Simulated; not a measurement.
# Gd2Cl6, PBEsol: a self-consistent calculation at fixed positions

Program: an electronic-structure code (development build), plane waves with its own PAW datasets. The cell matches entry 2310334 of the Crystallography Open Database, at 1.038 times its volume per atom.

## Input

Lengths are in Å, energies in eV and positions fractional. Keys for the starting density, mixing and convergence are left out.

```yaml
crystal:
  lattice:
    - [7.45522478, 0.0, 0.0]
    - [-3.72761239, 6.45641906, 0.0]
    - [0.0, 0.0, 4.15641691]
  atoms:
    - { symbol: Gd, position: [0.3333, 0.6667, 0.25] }
    - { symbol: Gd, position: [0.6666, 0.3333, 0.75] }
    - { symbol: Cl, position: [0.39, 0.3027, 0.25] }
    - { symbol: Cl, position: [0.0873, 0.39, 0.75] }
    - { symbol: Cl, position: [0.6973, 0.0873, 0.25] }
    - { symbol: Cl, position: [0.61, 0.6973, 0.75] }
    - { symbol: Cl, position: [0.9127, 0.61, 0.25] }
    - { symbol: Cl, position: [0.3027, 0.9127, 0.75] }
kpoints:
  mp_grid: { grid: [3, 3, 4], shift: [0.0, 0.0, 0.5] }
magnetization:
  spin_polarized: false
scf:
  occupations: { method: gaussian, width: 0.0305 }
  lower_state_search: "off"
hamiltonian:
  pseudopotentials: { kind: paw }
  xc: pbesol
basis:
  ecutwfc: 420
```

## Result

- Free energy: -24822.3715 eV per cell, -3102.7964 eV per atom (its zero depends on the PAW datasets)
- Energy extrapolated to zero smearing: -24822.3271 eV per cell
- Valence electrons: 78
- k-points at the start of the run: 10
- Spin: not polarised

Electrons near each atom are the smooth valence density's integral over a sphere (radii in Å: Gd 1.40, Cl 1.28). The spheres may overlap, only waves up to 11 Å⁻¹ are summed, and the values aren't ionic charges.

| Atom | Electrons |
|---|---|
| Gd 1 | 15.65 |
| Gd 2 | 15.65 |
| Cl 3 | 6.19 |
| Cl 4 | 6.19 |
| Cl 5 | 6.19 |
| Cl 6 | 6.19 |
| Cl 7 | 6.19 |
| Cl 8 | 6.19 |

Long-wave Fourier components of the smooth valence density, as its integral over the cell times exp(-iG·r), in electrons:

| h k l | d, Å | Re | Im |
|---|---|---|---|
| 0 1 0 | 6.456 | -18.3 | 0.00 |
| 1 0 0 | 6.456 | -18.3 | 0.00 |
| 1 -1 0 | 6.456 | -18.3 | 0.00 |
| 1 1 0 | 3.728 | 14.4 | 0.01 |
| 1 -2 0 | 3.728 | 14.4 | 0.01 |
| 2 -1 0 | 3.728 | 14.4 | 0.02 |
| 0 1 1 | 3.495 | 13.2 | 0.00 |
| 0 1 -1 | 3.495 | -13.2 | 0.00 |
| 1 0 1 | 3.495 | -13.2 | -0.01 |
| 1 0 -1 | 3.495 | 13.2 | 0.01 |
| 1 -1 1 | 3.495 | 13.2 | 0.01 |
| 1 -1 -1 | 3.495 | -13.2 | -0.01 |
| 0 2 0 | 3.228 | -12.1 | 0.00 |
| 2 0 0 | 3.228 | -12.0 | -0.01 |

This state isn't known to be the ground state.
